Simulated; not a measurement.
# NiZn, a composed functional: a self-consistent calculation at fixed positions

Program: an electronic-structure code (development build), plane waves with its own PAW datasets. The cell matches entry 1523806 of the Crystallography Open Database, at 1.034 times its volume per atom.

## Input

Lengths are in Å, energies in eV and positions fractional. Keys for the starting density, mixing and convergence are left out.

```yaml
crystal:
  lattice:
    - [2.941109, 0.0, 0.0]
    - [0.0, 2.941109, 0.0]
    - [0.0, 0.0, 2.941109]
  atoms:
    - { symbol: Ni, position: [0.0, 0.0, 0.0] }
    - { symbol: Zn, position: [0.5, 0.5, 0.5] }
kpoints:
  mp_grid: { grid: [6, 6, 6], shift: [0.5, 0.5, 0.5] }
magnetization:
  spin_polarized: false
scf:
  occupations: { method: methfessel_paxton, width: 0.0716 }
  lower_state_search: "off"
hamiltonian:
  pseudopotentials: { kind: paw }
  xc:
    exchange: { pbe: { weight: 1.0, kappa: 1.042, mu: 0.1163 } }
    correlation: lda
basis:
  ecutwfc: 420
```

## Result

- Free energy: -9134.1028 eV per cell, -4567.0514 eV per atom (its zero depends on the PAW datasets)
- Energy extrapolated to zero smearing: -9134.1026 eV per cell
- Valence electrons: 30
- k-points at the start of the run: 10
- Spin: not polarised

Electrons near each atom are the smooth valence density's integral over a sphere (radii in Å: Ni 1.38, Zn 1.40). The spheres may overlap, only waves up to 11 Å⁻¹ are summed, and the values aren't ionic charges.

| Atom | Electrons |
|---|---|
| Ni 1 | 17.82 |
| Zn 2 | 11.68 |

Long-wave Fourier components of the smooth valence density, as its integral over the cell times exp(-iG·r), in electrons:

| h k l | d, Å | Re | Im |
|---|---|---|---|
| 0 0 1 | 2.941 | 5.16 | 0.00 |
| 0 1 0 | 2.941 | 5.16 | 0.00 |
| 1 0 0 | 2.941 | 5.16 | 0.00 |
| 0 1 1 | 2.080 | 17.4 | 0.00 |
| 0 1 -1 | 2.080 | 17.4 | 0.00 |
| 1 0 1 | 2.080 | 17.4 | 0.00 |
| 1 0 -1 | 2.080 | 17.4 | 0.00 |
| 1 1 0 | 2.080 | 17.4 | 0.00 |
| 1 -1 0 | 2.080 | 17.4 | 0.00 |
| 1 1 1 | 1.698 | 3.53 | 0.00 |
| 1 1 -1 | 1.698 | 3.53 | 0.00 |
| 1 -1 1 | 1.698 | 3.53 | 0.00 |
| 1 -1 -1 | 1.698 | 3.53 | 0.00 |
| 0 0 2 | 1.471 | 12.4 | 0.00 |

This state isn't known to be the ground state.
